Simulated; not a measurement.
# Y2Si2O7, a composed functional: a self-consistent calculation at fixed positions

Program: an electronic-structure code (development build), plane waves with its own PAW datasets. The cell is a known structure type with other elements put in, at an estimated volume. It was generated, and needn't be a real material.

## Input

Lengths are in Å, energies in eV and positions fractional. Keys for the starting density, mixing and convergence are left out.

```yaml
crystal:
  lattice:
    - [3.447741, 4.504702, 0.0]
    - [3.447741, -4.504702, 0.0]
    - [0.99805, 0.0, -4.699492]
  atoms:
    - { symbol: "Y", position: [0.30718, 0.69282, 0.0] }
    - { symbol: "Y", position: [0.69282, 0.30718, 0.0] }
    - { symbol: Si, position: [0.2196, 0.2196, 0.5879] }
    - { symbol: Si, position: [0.7804, 0.7804, 0.4121] }
    - { symbol: O, position: [0.0, 0.0, 0.5] }
    - { symbol: O, position: [0.3832, 0.3832, 0.2844] }
    - { symbol: O, position: [0.6168, 0.6168, 0.7156] }
    - { symbol: O, position: [0.3877, 0.0857, 0.78] }
    - { symbol: O, position: [0.9143, 0.6123, 0.22] }
    - { symbol: O, position: [0.6123, 0.9143, 0.22] }
    - { symbol: O, position: [0.0857, 0.3877, 0.78] }
kpoints:
  mp_grid: { grid: [4, 4, 4], shift: [0.0, 0.0, 0.0] }
magnetization:
  spin_polarized: false
scf:
  occupations: { method: fermi_dirac }
  lower_state_search: "off"
hamiltonian:
  pseudopotentials: { kind: paw }
  xc: { exchange: r2scan, correlation: pbesol }
basis:
  ecutwfc: 500
```

## Result

- Free energy: -13026.2451 eV per cell, -1184.2041 eV per atom (its zero depends on the PAW datasets)
- Energy extrapolated to zero smearing: -13026.2451 eV per cell
- Valence electrons: 72
- k-points at the start of the run: 24
- Spin: not polarised

Electrons near each atom are the smooth valence density's integral over a sphere (radii in Å: Y 1.40, Si 1.40, O 0.95). The spheres may overlap, only waves up to 11 Å⁻¹ are summed, and the values aren't ionic charges.

| Atom | Electrons |
|---|---|
| Y 1 | 8.93 |
| Y 2 | 8.93 |
| Si 3 | 6.71 |
| Si 4 | 6.71 |
| O 5 | 5.99 |
| O 6 | 5.92 |
| O 7 | 5.92 |
| O 8 | 5.89 |
| O 9 | 5.89 |
| O 10 | 5.89 |
| O 11 | 5.89 |

Long-wave Fourier components of the smooth valence density, as its integral over the cell times exp(-iG·r), in electrons:

| h k l | d, Å | Re | Im |
|---|---|---|---|
| 0 1 0 | 5.399 | -6.55 | 0.00 |
| 1 0 0 | 5.399 | -6.55 | 0.00 |
| 0 0 1 | 4.699 | 8.00 | 0.00 |
| 1 -1 0 | 4.505 | 2.19 | 0.00 |
| 0 1 1 | 3.879 | -1.85 | 0.00 |
| 1 0 1 | 3.879 | -1.85 | 0.00 |
| 1 1 0 | 3.373 | -4.03 | 0.00 |
| 0 1 -1 | 3.285 | -13.3 | 0.00 |
| 1 0 -1 | 3.285 | -13.3 | 0.00 |
| 1 -1 1 | 3.252 | -18.4 | 0.00 |
| 1 -1 -1 | 3.252 | -18.4 | 0.00 |
| 1 1 1 | 3.057 | 16.3 | 0.00 |
| 1 -2 0 | 2.744 | 5.12 | 0.00 |
| 2 -1 0 | 2.744 | 5.12 | 0.00 |

This state isn't known to be the ground state.
